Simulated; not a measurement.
# SbNiTb, ωPBEh: a self-consistent calculation at fixed positions

Program: an electronic-structure code (development build), plane waves with its own PAW datasets. The cell is a known structure type with other elements put in, at an estimated volume. It was generated, and needn't be a real material.

## Input

Lengths are in Å, energies in eV and positions fractional. Keys for the starting density, mixing and convergence are left out.

```yaml
crystal:
  lattice:
    - [0.0, 3.207875, 3.207875]
    - [3.207875, 0.0, 3.207875]
    - [3.207875, 3.207875, 0.0]
  atoms:
    - { symbol: Sb, position: [0.0, 0.0, 0.0] }
    - { symbol: Ni, position: [0.25, 0.25, 0.25] }
    - { symbol: Tb, position: [0.5, 0.5, 0.5] }
kpoints:
  mp_grid: { grid: [3, 3, 3], shift: [0, 0, 0] }
magnetization:
  spin_polarized: false
scf:
  occupations: { method: fermi_dirac }
hamiltonian:
  pseudopotentials: { kind: paw }
  xc: wpbeh
basis:
  ecutwfc: 420
```

## Result

The hybrid ran on the mesh above. Its free energy and density were then corrected to a 5×5×5 mesh, by adding the change that a PBE run showed between the two meshes.

- Free energy: -22258.0376 eV per cell, -7419.3459 eV per atom (its zero depends on the PAW datasets)
- Valence electrons: 52
- Spin: not polarised

Electrons near each atom are the smooth valence density's integral over a sphere (radii in Å: Sb 1.40, Ni 1.38, Tb 1.40). The spheres may overlap, only waves up to 11 Å⁻¹ are summed, and the values aren't ionic charges.

| Atom | Electrons |
|---|---|
| Sb 1 | 13.23 |
| Ni 2 | 17.76 |
| Tb 3 | 16.76 |

Long-wave Fourier components of the smooth valence density, as its integral over the cell times exp(-iG·r), in electrons:

| h k l | d, Å | Re | Im |
|---|---|---|---|
| 0 0 1 | 3.704 | -2.85 | -15.0 |
| 0 1 0 | 3.704 | -2.85 | -15.0 |
| 1 0 0 | 3.704 | -2.85 | -15.0 |
| 1 1 1 | 3.704 | -2.85 | 15.0 |
| 0 1 1 | 3.208 | 7.30 | 0.00 |
| 1 0 1 | 3.208 | 7.30 | 0.00 |
| 1 1 0 | 3.208 | 7.30 | 0.00 |
| 0 1 -1 | 2.268 | 27.2 | 0.00 |
| 1 0 -1 | 2.268 | 27.2 | 0.00 |
| 1 1 2 | 2.268 | 27.2 | 0.00 |
| 1 2 1 | 2.268 | 27.2 | 0.00 |
| 1 -1 0 | 2.268 | 27.2 | 0.00 |
| 2 1 1 | 2.268 | 27.2 | 0.00 |
| 1 1 -1 | 1.934 | -1.68 | -10.2 |

A later search on this cell and these settings reached a lower state, so the state above isn't the ground state.
